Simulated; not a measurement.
# Mo2Ru6, a composed functional: a self-consistent calculation at fixed positions

Program: an electronic-structure code (development build), plane waves with its own PAW datasets. The cell is a known structure type with other elements put in, at an estimated volume. It was generated, and needn't be a real material.

## Input

Lengths are in Å, energies in eV and positions fractional. Keys for the starting density, mixing and convergence are left out.

```yaml
crystal:
  lattice:
    - [5.317688, 0.0, 0.0]
    - [0.0, 4.42098, 0.0]
    - [0.0, 0.0, 4.712931]
  atoms:
    - { symbol: Mo, position: [0.0, 0.0, 0.667] }
    - { symbol: Mo, position: [0.5, 0.5, 0.333] }
    - { symbol: Ru, position: [0.25, 0.0, 0.167] }
    - { symbol: Ru, position: [0.75, 0.0, 0.167] }
    - { symbol: Ru, position: [0.75, 0.5, 0.833] }
    - { symbol: Ru, position: [0.25, 0.5, 0.833] }
    - { symbol: Ru, position: [0.0, 0.5, 0.333] }
    - { symbol: Ru, position: [0.5, 0.0, 0.667] }
kpoints:
  mp_grid: { grid: [4, 4, 4], shift: [0.0, 0.0, 0.5] }
magnetization:
  spin_polarized: false
scf:
  occupations: { method: fermi_dirac }
  lower_state_search: "off"
hamiltonian:
  pseudopotentials: { kind: paw }
  xc: { exchange: r2scan, correlation: pbe }
basis:
  ecutwfc: 500
```

## Result

- Free energy: -45274.8069 eV per cell, -5659.3509 eV per atom (its zero depends on the PAW datasets)
- Energy extrapolated to zero smearing: -45274.6966 eV per cell
- Valence electrons: 124
- k-points at the start of the run: 18
- Spin: not polarised

Electrons near each atom are the smooth valence density's integral over a sphere (radii in Å: Mo 1.40, Ru 1.40). The spheres may overlap, only waves up to 11 Å⁻¹ are summed, and the values aren't ionic charges.

| Atom | Electrons |
|---|---|
| Mo 1 | 12.94 |
| Mo 2 | 12.94 |
| Ru 3 | 15.49 |
| Ru 4 | 15.49 |
| Ru 5 | 15.49 |
| Ru 6 | 15.49 |
| Ru 7 | 15.48 |
| Ru 8 | 15.48 |

Long-wave Fourier components of the smooth valence density, as its integral over the cell times exp(-iG·r), in electrons:

| h k l | d, Å | Re | Im |
|---|---|---|---|
| 0 0 1 | 4.713 | 2.08 | 0.00 |
| 1 0 1 | 3.527 | 0.00 | -3.52 |
| 1 0 -1 | 3.527 | 0.00 | 3.52 |
| 1 1 0 | 3.400 | -4.06 | 0.00 |
| 1 -1 0 | 3.400 | -4.06 | 0.00 |
| 0 1 1 | 3.224 | 0.00 | -3.51 |
| 0 1 -1 | 3.224 | 0.00 | 3.51 |
| 1 1 1 | 2.757 | 1.91 | 0.00 |
| 1 1 -1 | 2.757 | 1.91 | 0.00 |
| 1 -1 1 | 2.757 | 1.91 | 0.00 |
| 1 -1 -1 | 2.757 | 1.91 | 0.00 |
| 2 0 0 | 2.659 | -3.65 | 0.00 |
| 0 0 2 | 2.357 | -27.9 | 0.00 |
| 2 0 1 | 2.316 | -27.0 | 0.00 |

This state isn't known to be the ground state.
